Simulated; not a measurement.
# Te2SbAg, a composed functional: a self-consistent calculation at fixed positions

Program: an electronic-structure code (development build), plane waves with its own PAW datasets. The cell matches entry 4111783 of the Crystallography Open Database, at 1.008 times its volume per atom.

## Input

Lengths are in Å, energies in eV and positions fractional. Keys for the starting density, mixing and convergence are left out.

```yaml
crystal:
  lattice:
    - [4.301675, 0.0, 0.0]
    - [0.0, 4.301675, 0.0]
    - [0.0, 0.0, 6.083493]
  atoms:
    - { symbol: Te, position: [0.0, 0.0, 0.0] }
    - { symbol: Te, position: [0.5, 0.5, 0.5] }
    - { symbol: Sb, position: [0.0, 0.0, 0.5] }
    - { symbol: Ag, position: [0.5, 0.5, 0.0] }
kpoints:
  mp_grid: { grid: [4, 4, 3], shift: [0.0, 0.0, 0.0] }
magnetization:
  spin_polarized: false
scf:
  occupations: { method: tetrahedron }
  lower_state_search: "off"
hamiltonian:
  pseudopotentials: { kind: paw }
  xc: { exchange: r2scan, correlation: pbe }
basis:
  ecutwfc: 500
```

## Result

- Free energy: -28091.2974 eV per cell, -7022.8243 eV per atom (its zero depends on the PAW datasets)
- Valence electrons: 66
- k-points at the start of the run: 12
- Spin: not polarised

Electrons near each atom are the smooth valence density's integral over a sphere (radii in Å: Te 1.40, Sb 1.40, Ag 1.40). The spheres may overlap, only waves up to 11 Å⁻¹ are summed, and the values aren't ionic charges.

| Atom | Electrons |
|---|---|
| Te 1 | 14.07 |
| Te 2 | 14.10 |
| Sb 3 | 12.90 |
| Ag 4 | 17.91 |

Long-wave Fourier components of the smooth valence density, as the integral over the cell of the density times exp(-iG·r), in electrons:

| h k l | d, Å | Re | Im |
|---|---|---|---|
| 0 0 1 | 6.083 | 4.36 | 0.00 |
| 0 1 0 | 4.302 | -4.25 | 0.00 |
| 1 0 0 | 4.302 | -4.25 | 0.00 |
| 0 1 1 | 3.512 | -2.63 | 0.00 |
| 0 1 -1 | 3.512 | -2.63 | 0.00 |
| 1 0 1 | 3.512 | -2.63 | 0.00 |
| 1 0 -1 | 3.512 | -2.63 | 0.00 |
| 0 0 2 | 3.042 | 40.6 | 0.00 |
| 1 1 0 | 3.042 | 40.6 | 0.00 |
| 1 -1 0 | 3.042 | 40.6 | 0.00 |
| 1 1 1 | 2.721 | 3.58 | 0.00 |
| 1 1 -1 | 2.721 | 3.58 | 0.00 |
| 1 -1 1 | 2.721 | 3.58 | 0.00 |
| 1 -1 -1 | 2.721 | 3.58 | 0.00 |

This state isn't known to be the ground state.
